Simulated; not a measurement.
# SF2, r2SCAN: a self-consistent calculation at fixed positions

Program: an electronic-structure code (development build), plane waves with its own PAW datasets. The system is an isolated atom, molecule or cluster in a periodic box.

## Input

Lengths are in Å, energies in eV and positions fractional. Keys for the starting density, mixing and convergence are left out.

```yaml
crystal:
  lattice:
    - [13.041705, 0.0, 0.0]
    - [0.0, 13.40898, 0.0]
    - [0.0, 0.0, 12.744822]
  atoms:
    - { symbol: S, position: [0.525819896, 0.45746757, 0.454824367] }
    - { symbol: F, position: [0.555529324, 0.567703465, 0.49374843] }
    - { symbol: F, position: [0.444470676, 0.432296535, 0.545175633] }
kpoints:
  mp_grid: { grid: [1, 1, 1], shift: [0.0, 0.0, 0.0] }
magnetization:
  spin_polarized: false
scf:
  occupations: { method: fermi_dirac }
  lower_state_search: "off"
hamiltonian:
  pseudopotentials: { kind: paw }
  xc: r2scan
basis:
  ecutwfc: 500
```

## Result

- Free energy: -2522.5971 eV per cell, -840.8657 eV per atom (its zero depends on the PAW datasets)
- Energy extrapolated to zero smearing: -2522.5971 eV per cell
- Valence electrons: 20
- k-points at the start of the run: 1
- Spin: not polarised

Electrons near each atom are the smooth valence density's integral over a sphere (radii in Å: S 1.32, F 0.96). The spheres may overlap, only waves up to 11 Å⁻¹ are summed, and the values aren't ionic charges.

| Atom | Electrons |
|---|---|
| S 1 | 6.42 |
| F 2 | 6.78 |
| F 3 | 6.78 |

Long-wave Fourier components of the smooth valence density, as its integral over the cell times exp(-iG·r), in electrons:

| h k l | d, Å | Re | Im |
|---|---|---|---|
| 0 1 0 | 13.409 | -18.1 | -1.47 |
| 1 0 0 | 13.042 | -18.6 | 0.89 |
| 0 0 1 | 12.745 | -19.0 | 0.13 |
| 1 1 0 | 9.349 | 15.1 | 0.56 |
| 1 -1 0 | 9.349 | 18.5 | -2.19 |
| 0 1 1 | 9.238 | 17.7 | 1.16 |
| 0 1 -1 | 9.238 | 16.6 | 1.31 |
| 1 0 1 | 9.115 | 18.6 | -1.02 |
| 1 0 -1 | 9.115 | 16.7 | -0.83 |
| 1 1 1 | 7.538 | -15.6 | -0.56 |
| 1 1 -1 | 7.538 | -13.0 | -0.06 |
| 1 -1 1 | 7.538 | -18.0 | 2.32 |
| 1 -1 -1 | 7.538 | -17.2 | 1.67 |
| 0 2 0 | 6.705 | 13.0 | 2.50 |

This state isn't known to be the ground state.
